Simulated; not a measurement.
# DyRu3B2, a composed functional: a self-consistent calculation at fixed positions

Program: an electronic-structure code (development build), plane waves with its own PAW datasets. The cell matches entry 1510662 of the Crystallography Open Database, at 1.015 times its volume per atom.

## Input

Lengths are in Å, energies in eV and positions fractional. Keys for the starting density, mixing and convergence are left out.

```yaml
crystal:
  lattice:
    - [5.51175955, 0.0, 0.0]
    - [-2.75587977, 4.77332445, 0.0]
    - [0.0, 0.0, 3.0256897]
  atoms:
    - { symbol: Dy, position: [0.0, 0.0, 0.0] }
    - { symbol: Ru, position: [0.5, 0.0, 0.5] }
    - { symbol: Ru, position: [0.5, 0.5, 0.5] }
    - { symbol: Ru, position: [0.0, 0.5, 0.5] }
    - { symbol: B, position: [0.3333, 0.6667, 0.0] }
    - { symbol: B, position: [0.6666, 0.3333, 0.0] }
kpoints:
  mp_grid: { grid: [4, 4, 6], shift: [0.0, 0.0, 0.0] }
magnetization:
  spin_polarized: false
scf:
  occupations: { method: fermi_dirac, width: 0.0264 }
hamiltonian:
  pseudopotentials: { kind: paw }
  xc: { exchange: { slater: 0.33, rpbe: 0.67 }, correlation: lda }
basis:
  ecutwfc: 420
```

## Result

- Free energy: -28535.8524 eV per cell, -4755.9754 eV per atom (its zero depends on the PAW datasets)
- Energy extrapolated to zero smearing: -28535.8205 eV per cell
- Valence electrons: 74
- k-points at the start of the run: 28
- Spin: not polarised

Electrons near each atom are the smooth valence density's integral over a sphere (radii in Å: Dy 1.40, Ru 1.40, B 1.15). The spheres may overlap, only waves up to 11 Å⁻¹ are summed, and the values aren't ionic charges.

| Atom | Electrons |
|---|---|
| Dy 1 | 18.00 |
| Ru 2 | 15.50 |
| Ru 3 | 15.50 |
| Ru 4 | 15.50 |
| B 5 | 3.15 |
| B 6 | 3.15 |

Long-wave Fourier components of the smooth valence density, as its integral over the cell times exp(-iG·r), in electrons:

| h k l | d, Å | Re | Im |
|---|---|---|---|
| 0 1 0 | 4.773 | 1.07 | 0.00 |
| 1 0 0 | 4.773 | 1.07 | 0.00 |
| 1 -1 0 | 4.773 | 1.07 | 0.00 |
| 0 0 1 | 3.026 | -13.6 | 0.00 |
| 1 1 0 | 2.756 | 5.24 | 0.00 |
| 1 -2 0 | 2.756 | 5.24 | 0.00 |
| 2 -1 0 | 2.756 | 5.24 | 0.00 |
| 0 1 1 | 2.555 | 18.3 | 0.00 |
| 0 1 -1 | 2.555 | 18.3 | 0.00 |
| 1 0 1 | 2.555 | 18.3 | 0.00 |
| 1 0 -1 | 2.555 | 18.3 | 0.00 |
| 1 -1 1 | 2.555 | 18.3 | 0.00 |
| 1 -1 -1 | 2.555 | 18.3 | 0.00 |
| 0 2 0 | 2.387 | 32.0 | 0.00 |

This state isn't known to be the ground state.
